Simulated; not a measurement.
# SrPt3Os2, PBE: a self-consistent calculation at fixed positions

Program: an electronic-structure code (development build), plane waves with its own PAW datasets. The cell is a known structure type with other elements put in, then strained and with its atoms displaced. It was generated, and needn't be a real material.

## Input

Lengths are in Å, energies in eV and positions fractional. Keys for the starting density, mixing and convergence are left out.

```yaml
crystal:
  lattice:
    - [5.560566, -0.000848, 0.001964]
    - [-2.781017, 4.816656, -0.002742]
    - [0.001351, -0.001398, 3.826539]
  atoms:
    - { symbol: Sr, position: [0.018673, 0.016259, 0.00371] }
    - { symbol: Pt, position: [0.520167, 0.027142, 0.49858] }
    - { symbol: Pt, position: [0.487642, 0.463491, 0.487475] }
    - { symbol: Pt, position: [0.979956, 0.481527, 0.494582] }
    - { symbol: Os, position: [0.653327, 0.31874, 0.944675] }
    - { symbol: Os, position: [0.354865, 0.67997, 0.984128] }
kpoints:
  mp_grid: { grid: [4, 4, 5], shift: [0.0, 0.0, 0.0] }
magnetization:
  spin_polarized: false
scf:
  occupations: { method: fermi_dirac }
  lower_state_search: "off"
hamiltonian:
  pseudopotentials: { kind: paw }
  xc: pbe
basis:
  ecutwfc: 420
```

## Result

- Free energy: -63877.6419 eV per cell, -10646.2737 eV per atom (its zero depends on the PAW datasets)
- Energy extrapolated to zero smearing: -63877.5025 eV per cell
- Valence electrons: 96
- k-points at the start of the run: 42
- Spin: not polarised

Electrons near each atom are the smooth valence density's integral over a sphere (radii in Å: Sr 1.40, Pt 1.40, Os 1.40). The spheres may overlap, only waves up to 11 Å⁻¹ are summed, and the values aren't ionic charges.

| Atom | Electrons |
|---|---|
| Sr 1 | 8.18 |
| Pt 2 | 17.76 |
| Pt 3 | 17.59 |
| Pt 4 | 17.46 |
| Os 5 | 15.76 |
| Os 6 | 15.08 |

Long-wave Fourier components of the smooth valence density, as its integral over the cell times exp(-iG·r), in electrons:

| h k l | d, Å | Re | Im |
|---|---|---|---|
| 1 -1 0 | 4.816 | -19.9 | -2.70 |
| 0 1 0 | 4.816 | -18.0 | -8.25 |
| 1 0 0 | 4.815 | -22.5 | 2.07 |
| 0 0 1 | 3.826 | -11.4 | 3.20 |
| 1 -1 1 | 2.998 | 8.90 | 0.36 |
| 0 1 -1 | 2.997 | 6.05 | 6.22 |
| 1 0 1 | 2.996 | 3.08 | -4.46 |
| 1 0 -1 | 2.995 | 6.80 | -0.70 |
| 0 1 1 | 2.995 | 9.53 | 4.80 |
| 1 -1 -1 | 2.995 | 5.42 | 5.34 |
| 1 -2 0 | 2.781 | 11.6 | 0.34 |
| 2 -1 0 | 2.780 | 10.5 | -2.92 |
| 1 1 0 | 2.780 | 10.5 | 2.31 |
| 2 -2 0 | 2.408 | 20.8 | -1.26 |

This state isn't known to be the ground state.
